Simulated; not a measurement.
# Fe2, a composed functional +U: a self-consistent calculation at fixed positions

Program: an electronic-structure code (development build), plane waves with its own PAW datasets. The cell is a known structure type with other elements put in, at an estimated volume. It was generated, and needn't be a real material.

## Input

Lengths are in Å, energies in eV and positions fractional. Keys for the starting density, mixing and convergence are left out.

```yaml
crystal:
  lattice:
    - [0.0, 0.0, 2.936194]
    - [2.936194, 0.0, 0.0]
    - [0.0, 2.936194, 0.0]
  atoms:
    - { symbol: Fe, position: [0.0, 0.0, 0.0], spin: 4.0 }
    - { symbol: Fe, position: [0.5, 0.5, 0.5], spin: 4.0 }
kpoints:
  mp_grid: { grid: [6, 6, 6], shift: [0.0, 0.0, 0.0] }
magnetization:
  spin_polarized: true
scf:
  occupations: { method: fermi_dirac, width: 0.0469 }
hamiltonian:
  pseudopotentials: { kind: paw }
  xc: { exchange: r2scan, correlation: pbe }
  hubbard:
    projectors: all-electron-ortho-atomic
    sites: [{ species: Fe, l: d, u_eff: 1.23 }]
basis:
  ecutwfc: 500
```

## Result

- Free energy: -8969.1521 eV per cell, -4484.5761 eV per atom (its zero depends on the PAW datasets)
- Energy extrapolated to zero smearing: -8969.1448 eV per cell
- Valence electrons: 32
- k-points at the start of the run: 20
- Spin: collinear
- Total spin moment of the cell: about 5.8 μB

Electrons near each atom are the smooth valence density's integral over a sphere (radii in Å: Fe 1.40). The spheres may overlap, only waves up to 11 Å⁻¹ are summed, and the values aren't ionic charges. The spin moments are the program's own, from other spheres that don't overlap.

| Atom | Electrons | Spin moment, μB |
|---|---|---|
| Fe 1 | 15.75 | 3.08 |
| Fe 2 | 15.75 | 3.08 |

Long-wave Fourier components of the smooth valence density, as its integral over the cell times exp(-iG·r), in electrons:

| h k l | d, Å | Re | Im |
|---|---|---|---|
| 0 1 1 | 2.076 | 17.3 | 0.00 |
| 0 1 -1 | 2.076 | 17.3 | 0.00 |
| 1 0 1 | 2.076 | 17.3 | 0.00 |
| 1 0 -1 | 2.076 | 17.3 | 0.00 |
| 1 1 0 | 2.076 | 17.3 | 0.00 |
| 1 -1 0 | 2.076 | 17.3 | 0.00 |
| 0 0 2 | 1.468 | 11.6 | 0.00 |
| 0 2 0 | 1.468 | 11.6 | 0.00 |
| 2 0 0 | 1.468 | 11.6 | 0.00 |
| 1 1 2 | 1.199 | 8.00 | 0.00 |
| 1 1 -2 | 1.199 | 8.00 | 0.00 |
| 1 2 1 | 1.199 | 8.00 | 0.00 |
| 1 2 -1 | 1.199 | 8.00 | 0.00 |
| 1 -2 1 | 1.199 | 8.00 | 0.00 |

This state isn't known to be the ground state.
